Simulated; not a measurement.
# Hg8Cl4O4, r2SCAN: a self-consistent calculation at fixed positions

Program: an electronic-structure code (development build), plane waves with its own PAW datasets. The cell is a crystal's, with a point defect. It was generated, and needn't be a real material.

## Input

Lengths are in Å, energies in eV and positions fractional. Keys for the starting density, mixing and convergence are left out.

```yaml
crystal:
  lattice:
    - [0.046808, 6.515839, 0.035307]
    - [8.144475, -3.198906, -0.059958]
    - [1.283035, -0.024156, -6.232934]
  atoms:
    - { symbol: Hg, position: [0.768137, 0.848266, 0.793756] }
    - { symbol: Hg, position: [0.904147, 0.142843, 0.713774] }
    - { symbol: Hg, position: [0.240374, 0.139216, 0.225923] }
    - { symbol: Hg, position: [0.083491, 0.852909, 0.280709] }
    - { symbol: Hg, position: [0.329775, 0.490289, 0.79275] }
    - { symbol: Hg, position: [0.844655, 0.515677, 0.694725] }
    - { symbol: Cl, position: [0.672368, 0.511926, 0.201731] }
    - { symbol: Hg, position: [0.139676, 0.477791, 0.288953] }
    - { symbol: Hg, position: [0.458052, 0.234108, 0.678025] }
    - { symbol: Cl, position: [0.205802, 0.775584, 0.823647] }
    - { symbol: Cl, position: [0.554501, 0.769168, 0.316601] }
    - { symbol: Cl, position: [0.786233, 0.233229, 0.186929] }
    - { symbol: O, position: [0.64419, 0.594942, 0.840562] }
    - { symbol: O, position: [0.0596, 0.391499, 0.648358] }
    - { symbol: O, position: [0.339311, 0.3899, 0.14353] }
    - { symbol: O, position: [0.954422, 0.611877, 0.334818] }
kpoints:
  mp_grid: { grid: [3, 3, 3], shift: [0.0, 0.0, 0.0] }
magnetization:
  spin_polarized: false
scf:
  occupations: { method: cold, width: 0.1667 }
  lower_state_search: "off"
hamiltonian:
  pseudopotentials: { kind: paw }
  xc: r2scan
basis:
  ecutwfc: 500
```

## Result

- Free energy: -117221.9780 eV per cell, -7326.3736 eV per atom (its zero depends on the PAW datasets)
- Energy extrapolated to zero smearing: -117221.9780 eV per cell
- Valence electrons: 212
- k-points at the start of the run: 14
- Spin: not polarised

Electrons near each atom are the smooth valence density's integral over a sphere (radii in Å: Hg 1.40, Cl 1.28, O 0.95). The spheres may overlap, only waves up to 11 Å⁻¹ are summed, and the values aren't ionic charges.

| Atom | Electrons |
|---|---|
| Hg 1 | 18.79 |
| Hg 2 | 18.84 |
| Hg 3 | 18.90 |
| Hg 4 | 18.97 |
| Hg 5 | 18.92 |
| Hg 6 | 18.75 |
| Cl 7 | 6.17 |
| Hg 8 | 18.77 |
| Hg 9 | 18.55 |
| Cl 10 | 6.17 |
| Cl 11 | 6.17 |
| Cl 12 | 6.19 |
| O 13 | 5.79 |
| O 14 | 5.80 |
| O 15 | 5.70 |
| O 16 | 5.75 |

Long-wave Fourier components of the smooth valence density, as its integral over the cell times exp(-iG·r), in electrons:

| h k l | d, Å | Re | Im |
|---|---|---|---|
| 0 1 0 | 7.991 | -29.8 | -12.6 |
| 0 0 1 | 6.226 | -8.59 | 20.2 |
| 1 0 0 | 6.068 | 26.8 | -11.2 |
| 1 -1 0 | 5.999 | 25.6 | -4.20 |
| 0 1 1 | 5.493 | 11.0 | -3.67 |
| 1 -1 -1 | 4.522 | 36.7 | -0.95 |
| 1 0 1 | 4.502 | -55.7 | -18.3 |
| 0 1 -1 | 4.482 | -5.11 | 17.0 |
| 1 0 -1 | 4.204 | 30.6 | 14.5 |
| 1 1 0 | 4.157 | -13.9 | 19.5 |
| 1 -1 1 | 4.142 | -4.79 | 16.4 |
| 1 -2 0 | 4.091 | 11.0 | -11.1 |
| 0 2 0 | 3.995 | 9.97 | 0.61 |
| 1 1 1 | 3.734 | -3.01 | 5.05 |

This state isn't known to be the ground state.
